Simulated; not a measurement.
# Se, PBE: a self-consistent calculation at fixed positions

Program: an electronic-structure code (development build), plane waves with its own PAW datasets. The system is an isolated atom, molecule or cluster in a periodic box.

## Input

Lengths are in Å, energies in eV and positions fractional. Keys for the starting density, mixing and convergence are left out.

```yaml
crystal:
  lattice:
    - [10.696096, 0.0, 0.0]
    - [0.0, 8.62973, 0.0]
    - [0.0, 0.0, 11.060544]
  atoms:
    - { symbol: Se, position: [0.010787, 0.797094, 0.666974] }
kpoints:
  mp_grid: { grid: [1, 1, 1], shift: [0.0, 0.0, 0.0] }
magnetization:
  spin_polarized: false
scf:
  occupations: { method: fermi_dirac }
  lower_state_search: "off"
hamiltonian:
  pseudopotentials: { kind: paw }
  xc: pbe
basis:
  ecutwfc: 420
```

## Result

- Free energy: -5465.9653 eV per cell, -5465.9653 eV per atom (its zero depends on the PAW datasets)
- Energy extrapolated to zero smearing: -5465.7744 eV per cell
- Valence electrons: 16
- k-points at the start of the run: 1
- Spin: not polarised

Electrons near each atom are the smooth valence density's integral over a sphere (radii in Å: Se 1.40). The spheres may overlap, only waves up to 11 Å⁻¹ are summed, and the values aren't ionic charges.

| Atom | Electrons |
|---|---|
| Se 1 | 14.45 |

Long-wave Fourier components of the smooth valence density, as its integral over the cell times exp(-iG·r), in electrons:

| h k l | d, Å | Re | Im |
|---|---|---|---|
| 0 0 1 | 11.060 | -7.69 | 13.4 |
| 1 0 0 | 10.696 | 15.4 | -1.04 |
| 0 1 0 | 8.630 | 4.40 | 14.4 |
| 1 0 1 | 7.689 | -6.52 | 13.4 |
| 1 0 -1 | 7.689 | -8.27 | -12.4 |
| 0 1 1 | 6.804 | -14.2 | -3.27 |
| 0 1 -1 | 6.804 | 9.98 | -10.6 |
| 1 1 0 | 6.716 | 5.17 | 13.6 |
| 1 -1 0 | 6.716 | 3.29 | -14.2 |
| 1 1 1 | 5.741 | -13.9 | -2.22 |
| 1 1 -1 | 5.741 | 8.92 | -10.9 |
| 1 -1 1 | 5.741 | 10.3 | 9.60 |
| 1 -1 -1 | 5.741 | -13.5 | 4.08 |
| 0 0 2 | 5.530 | -7.02 | -12.1 |

This state isn't known to be the ground state.
